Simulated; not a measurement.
# Mg3Sb2, r2SCAN: a self-consistent calculation at fixed positions

Program: an electronic-structure code (development build), plane waves with its own PAW datasets. The cell is strained, with displaced atoms. It was generated, and needn't be a real material.

## Input

Lengths are in Å, energies in eV and positions fractional. Keys for the starting density, mixing and convergence are left out.

```yaml
crystal:
  lattice:
    - [4.43308, -0.029144, 0.039943]
    - [-2.241779, 3.984124, -0.007466]
    - [0.063149, 0.02283, 6.966577]
  atoms:
    - { symbol: Mg, position: [0.314598, 0.680086, 0.610889] }
    - { symbol: Mg, position: [0.619813, 0.363707, 0.367072] }
    - { symbol: Sb, position: [0.290307, 0.665311, 0.237385] }
    - { symbol: Sb, position: [0.715508, 0.42468, 0.786137] }
    - { symbol: Mg, position: [0.917298, 0.972255, 0.980785] }
kpoints:
  mp_grid: { grid: [5, 5, 3], shift: [0.0, 0.5, 0.0] }
magnetization:
  spin_polarized: false
scf:
  occupations: { method: gaussian, width: 0.0608 }
  lower_state_search: "off"
hamiltonian:
  pseudopotentials: { kind: paw }
  xc: r2scan
basis:
  ecutwfc: 500
```

## Result

- Free energy: -18779.0772 eV per cell, -3755.8154 eV per atom (its zero depends on the PAW datasets)
- Energy extrapolated to zero smearing: -18779.0772 eV per cell
- Valence electrons: 60
- k-points at the start of the run: 38
- Spin: not polarised

Electrons near each atom are the smooth valence density's integral over a sphere (radii in Å: Mg 1.40, Sb 1.40). The spheres may overlap, only waves up to 11 Å⁻¹ are summed, and the values aren't ionic charges.

| Atom | Electrons |
|---|---|
| Mg 1 | 9.07 |
| Mg 2 | 9.01 |
| Sb 3 | 13.40 |
| Sb 4 | 13.39 |
| Mg 5 | 8.81 |

Long-wave Fourier components of the smooth valence density, as its integral over the cell times exp(-iG·r), in electrons:

| h k l | d, Å | Re | Im |
|---|---|---|---|
| 0 0 1 | 6.966 | -0.01 | -0.12 |
| 0 1 0 | 3.969 | -16.2 | 7.06 |
| 1 -1 0 | 3.892 | -8.57 | -2.14 |
| 1 0 0 | 3.849 | -7.05 | 2.15 |
| 0 0 2 | 3.483 | -11.1 | 4.77 |
| 0 1 1 | 3.458 | 15.0 | -1.60 |
| 0 1 -1 | 3.439 | 6.33 | 0.70 |
| 1 -1 1 | 3.416 | 16.8 | 4.03 |
| 1 0 1 | 3.396 | 0.33 | 10.3 |
| 1 -1 -1 | 3.379 | 2.88 | -0.80 |
| 1 0 -1 | 3.342 | 22.5 | 3.55 |
| 0 1 2 | 2.627 | 29.7 | -3.16 |
| 1 -1 2 | 2.612 | 27.6 | 10.6 |
| 0 1 -2 | 2.609 | 3.23 | 1.65 |

This state isn't known to be the ground state.
